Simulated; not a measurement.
# F6KAgCs2, HSE06: a self-consistent calculation at fixed positions

Program: an electronic-structure code (development build), plane waves with its own PAW datasets. The cell is strained, with displaced atoms. It was generated, and needn't be a real material.

## Input

Lengths are in Å, energies in eV and positions fractional. Keys for the starting density, mixing and convergence are left out.

```yaml
crystal:
  lattice:
    - [-0.07437, 4.657296, 4.612797]
    - [4.693168, 0.051009, 4.487419]
    - [4.760132, 4.598883, -0.015956]
  atoms:
    - { symbol: F, position: [0.768985, 0.223654, 0.236082] }
    - { symbol: F, position: [0.222129, 0.768063, 0.239678] }
    - { symbol: F, position: [0.228905, 0.763976, 0.7712] }
    - { symbol: F, position: [0.770663, 0.224735, 0.77123] }
    - { symbol: F, position: [0.229838, 0.231229, 0.76613] }
    - { symbol: F, position: [0.765743, 0.771967, 0.227514] }
    - { symbol: K, position: [0.503901, 0.494961, 0.500751] }
    - { symbol: Ag, position: [0.010163, 0.994728, 0.99331] }
    - { symbol: Cs, position: [0.247365, 0.246507, 0.255784] }
    - { symbol: Cs, position: [0.746373, 0.753254, 0.742452] }
kpoints:
  mp_grid: { grid: [2, 2, 2], shift: [0, 0, 0] }
magnetization:
  spin_polarized: false
scf:
  occupations: { method: gaussian, width: 0.2294 }
hamiltonian:
  pseudopotentials: { kind: paw }
  xc: hse06
basis:
  ecutwfc: 420
```

## Result

The hybrid ran on the mesh above. Its free energy and density were then corrected to a 4×4×4 mesh, by adding the change that a PBE run showed between the two meshes.

- Free energy: -25335.8806 eV per cell, -2533.5881 eV per atom (its zero depends on the PAW datasets)
- Valence electrons: 88
- k-points at the start of the run: 8
- Spin: not polarised

Electrons near each atom are the smooth valence density's integral over a sphere (radii in Å: F 0.96, K 1.40, Ag 1.40, Cs 1.40). The spheres may overlap, only waves up to 11 Å⁻¹ are summed, and the values aren't ionic charges.

| Atom | Electrons |
|---|---|
| F 1 | 6.71 |
| F 2 | 6.67 |
| F 3 | 6.72 |
| F 4 | 6.67 |
| F 5 | 6.66 |
| F 6 | 6.65 |
| K 7 | 7.92 |
| Ag 8 | 17.90 |
| Cs 9 | 6.69 |
| Cs 10 | 6.69 |

Long-wave Fourier components of the smooth valence density, as the integral over the cell of the density times exp(-iG·r), in electrons:

| h k l | d, Å | Re | Im |
|---|---|---|---|
| 1 0 0 | 5.457 | 14.1 | -0.75 |
| 0 0 1 | 5.363 | 12.8 | 0.64 |
| 1 1 1 | 5.343 | 13.8 | 0.26 |
| 0 1 0 | 5.262 | 14.3 | 0.39 |
| 0 1 1 | 4.762 | 24.2 | 1.05 |
| 1 0 1 | 4.602 | 24.7 | -0.43 |
| 1 1 0 | 4.556 | 24.7 | 0.48 |
| 1 0 -1 | 3.343 | 14.9 | -1.01 |
| 1 -1 0 | 3.311 | 14.9 | -0.81 |
| 1 1 2 | 3.307 | 14.6 | 1.68 |
| 2 1 1 | 3.277 | 15.0 | -0.95 |
| 1 2 1 | 3.243 | 14.5 | 0.48 |
| 0 1 -1 | 3.200 | 14.5 | 0.46 |
| 1 -1 -1 | 2.883 | 6.22 | -1.30 |

This state isn't known to be the ground state.
